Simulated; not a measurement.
# Se8Cu4Sm4, r2SCAN: a self-consistent calculation at fixed positions

Program: an electronic-structure code (development build), plane waves with its own PAW datasets. The cell is strained, with displaced atoms. It was generated, and needn't be a real material.

## Input

Lengths are in Å, energies in eV and positions fractional. Keys for the starting density, mixing and convergence are left out.

```yaml
crystal:
  lattice:
    - [6.711677, 0.029968, 0.21251]
    - [0.033192, 7.760359, -0.25972]
    - [-0.658322, -0.250834, 6.953704]
  atoms:
    - { symbol: Se, position: [0.114285, 0.394367, 0.322348] }
    - { symbol: Se, position: [0.906287, 0.911968, 0.222669] }
    - { symbol: Se, position: [0.892077, 0.608332, 0.743578] }
    - { symbol: Se, position: [0.066648, 0.100017, 0.771485] }
    - { symbol: Cu, position: [0.094719, 0.669076, 0.054224] }
    - { symbol: Cu, position: [0.931125, 0.166093, 0.447729] }
    - { symbol: Cu, position: [0.944254, 0.319177, 0.92934] }
    - { symbol: Cu, position: [0.083221, 0.810165, 0.539964] }
    - { symbol: Sm, position: [0.324933, 0.052565, 0.200222] }
    - { symbol: Sm, position: [0.673289, 0.567398, 0.314913] }
    - { symbol: Sm, position: [0.659654, 0.978472, 0.828872] }
    - { symbol: Sm, position: [0.303988, 0.433761, 0.686907] }
    - { symbol: Se, position: [0.606901, 0.269166, 0.00807] }
    - { symbol: Se, position: [0.39284, 0.788919, 0.491054] }
    - { symbol: Se, position: [0.423541, 0.732664, 0.972801] }
    - { symbol: Se, position: [0.591718, 0.21038, 0.501418] }
kpoints:
  mp_grid: { grid: [3, 3, 3], shift: [0.5, 0.0, 0.0] }
magnetization:
  spin_polarized: false
scf:
  occupations: { method: fermi_dirac, width: 0.0129 }
  lower_state_search: standard
hamiltonian:
  pseudopotentials: { kind: paw }
  xc: r2scan
basis:
  ecutwfc: 500
```

## Result

- Free energy: -103381.4915 eV per cell, -6461.3432 eV per atom (its zero depends on the PAW datasets)
- Energy extrapolated to zero smearing: -103381.4849 eV per cell
- Valence electrons: 268
- k-points at the start of the run: 14
- Spin: not polarised

Electrons near each atom are the smooth valence density's integral over a sphere (radii in Å: Se 1.40, Cu 1.40, Sm 1.40). The spheres may overlap, only waves up to 11 Å⁻¹ are summed, and the values aren't ionic charges.

| Atom | Electrons |
|---|---|
| Se 1 | 15.10 |
| Se 2 | 15.14 |
| Se 3 | 15.06 |
| Se 4 | 15.31 |
| Cu 5 | 18.40 |
| Cu 6 | 18.65 |
| Cu 7 | 18.66 |
| Cu 8 | 18.65 |
| Sm 9 | 13.62 |
| Sm 10 | 13.59 |
| Sm 11 | 13.76 |
| Sm 12 | 13.63 |
| Se 13 | 15.26 |
| Se 14 | 15.34 |
| Se 15 | 15.20 |
| Se 16 | 15.21 |

Long-wave Fourier components of the smooth valence density, as the integral over the cell of the density times exp(-iG·r), in electrons:

| h k l | d, Å | Re | Im |
|---|---|---|---|
| 0 1 0 | 7.746 | 6.29 | -2.73 |
| 0 0 1 | 6.959 | -4.03 | 2.13 |
| 1 0 0 | 6.702 | 38.6 | -3.83 |
| 0 1 -1 | 5.364 | -15.0 | 5.43 |
| 1 1 0 | 5.077 | 23.2 | 1.78 |
| 1 -1 0 | 5.060 | -28.7 | 8.46 |
| 0 1 1 | 5.007 | -7.89 | -2.21 |
| 1 0 -1 | 4.985 | -1.14 | 3.70 |
| 1 0 1 | 4.683 | -6.85 | 10.2 |
| 1 1 -1 | 4.295 | -12.3 | 1.71 |
| 1 -1 -1 | 4.096 | -7.54 | 7.43 |
| 1 -1 1 | 4.089 | -30.0 | -3.53 |
| 1 1 1 | 3.931 | -18.6 | -2.37 |
| 0 2 0 | 3.873 | -37.2 | -8.74 |

This state isn't known to be the ground state. Spin polarisation was switched off, and a magnetic state may lie much lower.
